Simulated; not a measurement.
# Zr2Br2, LDA: a self-consistent calculation at fixed positions

Program: an electronic-structure code (development build), plane waves with its own PAW datasets. The cell is a known structure type with other elements put in, then strained and with its atoms displaced. It was generated, and needn't be a real material.

## Input

Lengths are in Å, energies in eV and positions fractional. Keys for the starting density, mixing and convergence are left out.

```yaml
crystal:
  lattice:
    - [3.573786, 0.106963, 0.116615]
    - [-1.69426, 2.888385, -0.109388]
    - [-1.444528, 0.769594, 9.880269]
  atoms:
    - { symbol: Zr, position: [0.103338, 0.721244, 0.618963] }
    - { symbol: Zr, position: [0.766991, 0.189192, 0.347986] }
    - { symbol: Br, position: [0.44405, 0.741597, 0.166711] }
    - { symbol: Br, position: [0.692586, 0.423289, 0.84557] }
kpoints:
  mp_grid: { grid: [6, 6, 2], shift: [0.0, 0.5, 0.0] }
magnetization:
  spin_polarized: false
scf:
  occupations: { method: fermi_dirac, width: 0.0426 }
  lower_state_search: "off"
hamiltonian:
  pseudopotentials: { kind: paw }
  xc: lda
basis:
  ecutwfc: 420
```

## Result

- Free energy: -13544.7652 eV per cell, -3386.1913 eV per atom (its zero depends on the PAW datasets)
- Energy extrapolated to zero smearing: -13544.7601 eV per cell
- Valence electrons: 38
- k-points at the start of the run: 36
- Spin: not polarised

Electrons near each atom are the smooth valence density's integral over a sphere (radii in Å: Zr 1.40, Br 1.40). The spheres may overlap, only waves up to 11 Å⁻¹ are summed, and the values aren't ionic charges.

| Atom | Electrons |
|---|---|
| Zr 1 | 9.83 |
| Zr 2 | 10.10 |
| Br 3 | 6.29 |
| Br 4 | 6.06 |

Long-wave Fourier components of the smooth valence density, as its integral over the cell times exp(-iG·r), in electrons:

| h k l | d, Å | Re | Im |
|---|---|---|---|
| 0 0 1 | 9.935 | -7.71 | -1.76 |
| 0 0 2 | 4.968 | -6.44 | 0.04 |
| 0 0 3 | 3.312 | 3.59 | 4.13 |
| 1 0 0 | 3.130 | 1.63 | 4.33 |
| 1 0 -1 | 3.045 | -9.92 | -4.03 |
| 1 -1 0 | 2.949 | -10.4 | -1.25 |
| 0 1 0 | 2.933 | -1.33 | 1.81 |
| 1 0 1 | 2.930 | -1.52 | 4.22 |
| 1 -1 -1 | 2.929 | -3.85 | -0.65 |
| 0 1 1 | 2.861 | -6.44 | -4.61 |
| 0 1 -1 | 2.766 | 2.71 | 3.58 |
| 1 -1 1 | 2.735 | 13.2 | 2.52 |
| 1 0 -2 | 2.732 | 12.3 | 0.03 |
| 1 -1 -2 | 2.688 | 3.41 | -1.14 |

This state isn't known to be the ground state.
